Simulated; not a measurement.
# Sr2In2Cl6, a composed functional: a self-consistent calculation at fixed positions

Program: an electronic-structure code (development build), plane waves with its own PAW datasets. The cell is a known structure type with other elements put in, then strained and with its atoms displaced. It was generated, and needn't be a real material.

## Input

Lengths are in Å, energies in eV and positions fractional. Keys for the starting density, mixing and convergence are left out.

```yaml
crystal:
  lattice:
    - [7.067211, -0.06516, 0.011356]
    - [-3.590036, 6.132829, -0.085796]
    - [-3.541718, 1.978846, 6.660145]
  atoms:
    - { symbol: Sr, position: [0.168371, 0.894837, 0.406096] }
    - { symbol: Sr, position: [0.862052, 0.10467, 0.578366] }
    - { symbol: In, position: [0.343562, 0.674364, 0.001816] }
    - { symbol: In, position: [0.678611, 0.376889, 0.004626] }
    - { symbol: Cl, position: [0.448683, 0.883118, 0.271722] }
    - { symbol: Cl, position: [0.055138, 0.284107, 0.214905] }
    - { symbol: Cl, position: [0.728285, 0.555804, 0.239192] }
    - { symbol: Cl, position: [0.557937, 0.04303, 0.74842] }
    - { symbol: Cl, position: [0.922674, 0.708915, 0.773237] }
    - { symbol: Cl, position: [0.300163, 0.447409, 0.784473] }
kpoints:
  mp_grid: { grid: [3, 3, 3], shift: [0.0, 0.5, 0.0] }
magnetization:
  spin_polarized: false
scf:
  occupations: { method: cold, width: 0.187 }
  lower_state_search: "off"
hamiltonian:
  pseudopotentials: { kind: paw }
  xc:
    exchange: { pbe: { weight: 1.0, kappa: 0.762, mu: 0.2211 } }
    correlation: pbe
basis:
  ecutwfc: 420
```

## Result

- Free energy: -24776.0340 eV per cell, -2477.6034 eV per atom (its zero depends on the PAW datasets)
- Energy extrapolated to zero smearing: -24776.0340 eV per cell
- Valence electrons: 88
- k-points at the start of the run: 14
- Spin: not polarised

Electrons near each atom are the smooth valence density's integral over a sphere (radii in Å: Sr 1.40, In 1.40, Cl 1.28). The spheres may overlap, only waves up to 11 Å⁻¹ are summed, and the values aren't ionic charges.

| Atom | Electrons |
|---|---|
| Sr 1 | 8.02 |
| Sr 2 | 8.02 |
| In 3 | 11.50 |
| In 4 | 11.56 |
| Cl 5 | 6.27 |
| Cl 6 | 6.27 |
| Cl 7 | 6.29 |
| Cl 8 | 6.26 |
| Cl 9 | 6.29 |
| Cl 10 | 6.27 |

Long-wave Fourier components of the smooth valence density, as its integral over the cell times exp(-iG·r), in electrons:

| h k l | d, Å | Re | Im |
|---|---|---|---|
| 0 0 1 | 6.691 | 12.0 | -1.11 |
| 0 1 0 | 5.877 | -4.59 | 4.49 |
| 1 -1 -1 | 5.866 | -1.59 | -2.21 |
| 1 0 0 | 5.790 | -5.31 | 1.13 |
| 1 -1 0 | 5.289 | -12.1 | 1.80 |
| 1 0 -1 | 5.216 | -11.8 | 1.25 |
| 0 1 1 | 5.152 | -21.9 | 1.84 |
| 0 1 -1 | 3.925 | -23.2 | 0.07 |
| 1 -1 -2 | 3.862 | -15.8 | -0.11 |
| 1 0 1 | 3.847 | -15.6 | -0.20 |
| 1 -2 -1 | 3.552 | 14.8 | 4.79 |
| 2 -1 -1 | 3.533 | 14.2 | -1.41 |
| 1 1 0 | 3.496 | 15.2 | -6.31 |
| 1 -1 1 | 3.388 | -8.06 | 0.82 |

This state isn't known to be the ground state.
